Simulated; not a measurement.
# SeS, a composed functional: a self-consistent calculation at fixed positions

Program: an electronic-structure code (development build), plane waves with its own PAW datasets. The cell is a known structure type with other elements put in, then strained and with its atoms displaced. It was generated, and needn't be a real material.

## Input

Lengths are in Å, energies in eV and positions fractional. Keys for the starting density, mixing and convergence are left out.

```yaml
crystal:
  lattice:
    - [0.004043, 2.813212, 2.812516]
    - [2.819191, 0.00183, 2.814729]
    - [2.817691, 2.813925, 0.00333]
  atoms:
    - { symbol: Se, position: [0.477042, 0.481468, 0.521251] }
    - { symbol: S, position: [0.039403, 0.947265, 0.064432] }
kpoints:
  mp_grid: { grid: [6, 6, 6], shift: [0.5, 0.0, 0.0] }
magnetization:
  spin_polarized: false
scf:
  occupations: { method: fermi_dirac }
  lower_state_search: "off"
hamiltonian:
  pseudopotentials: { kind: paw }
  xc: { exchange: rpbe, correlation: lyp }
basis:
  ecutwfc: 420
```

## Result

- Free energy: -6380.4555 eV per cell, -3190.2277 eV per atom (its zero depends on the PAW datasets)
- Energy extrapolated to zero smearing: -6380.4315 eV per cell
- Valence electrons: 22
- k-points at the start of the run: 108
- Spin: not polarised

Electrons near each atom are the smooth valence density's integral over a sphere (radii in Å: Se 1.40, S 1.32). The spheres may overlap, only waves up to 11 Å⁻¹ are summed, and the values aren't ionic charges.

| Atom | Electrons |
|---|---|
| Se 1 | 14.66 |
| S 2 | 5.04 |

Long-wave Fourier components of the smooth valence density, as its integral over the cell times exp(-iG·r), in electrons:

| h k l | d, Å | Re | Im |
|---|---|---|---|
| 1 1 1 | 3.252 | -8.49 | -2.32 |
| 0 1 0 | 3.250 | -8.51 | -0.38 |
| 0 0 1 | 3.247 | -8.56 | 0.38 |
| 1 0 0 | 3.246 | -8.39 | -2.32 |
| 0 1 1 | 2.816 | 12.6 | -0.34 |
| 1 0 1 | 2.813 | 12.2 | -1.29 |
| 1 1 0 | 2.812 | 12.2 | 2.85 |
| 1 2 1 | 1.992 | 8.27 | 1.87 |
| 1 1 2 | 1.991 | 8.33 | -0.56 |
| 1 -1 0 | 1.989 | 8.39 | -0.21 |
| 2 1 1 | 1.989 | 8.10 | 1.66 |
| 0 1 -1 | 1.988 | 8.09 | 2.45 |
| 1 0 -1 | 1.988 | 8.17 | 2.23 |
| 1 2 2 | 1.699 | -6.27 | -0.85 |

This state isn't known to be the ground state.
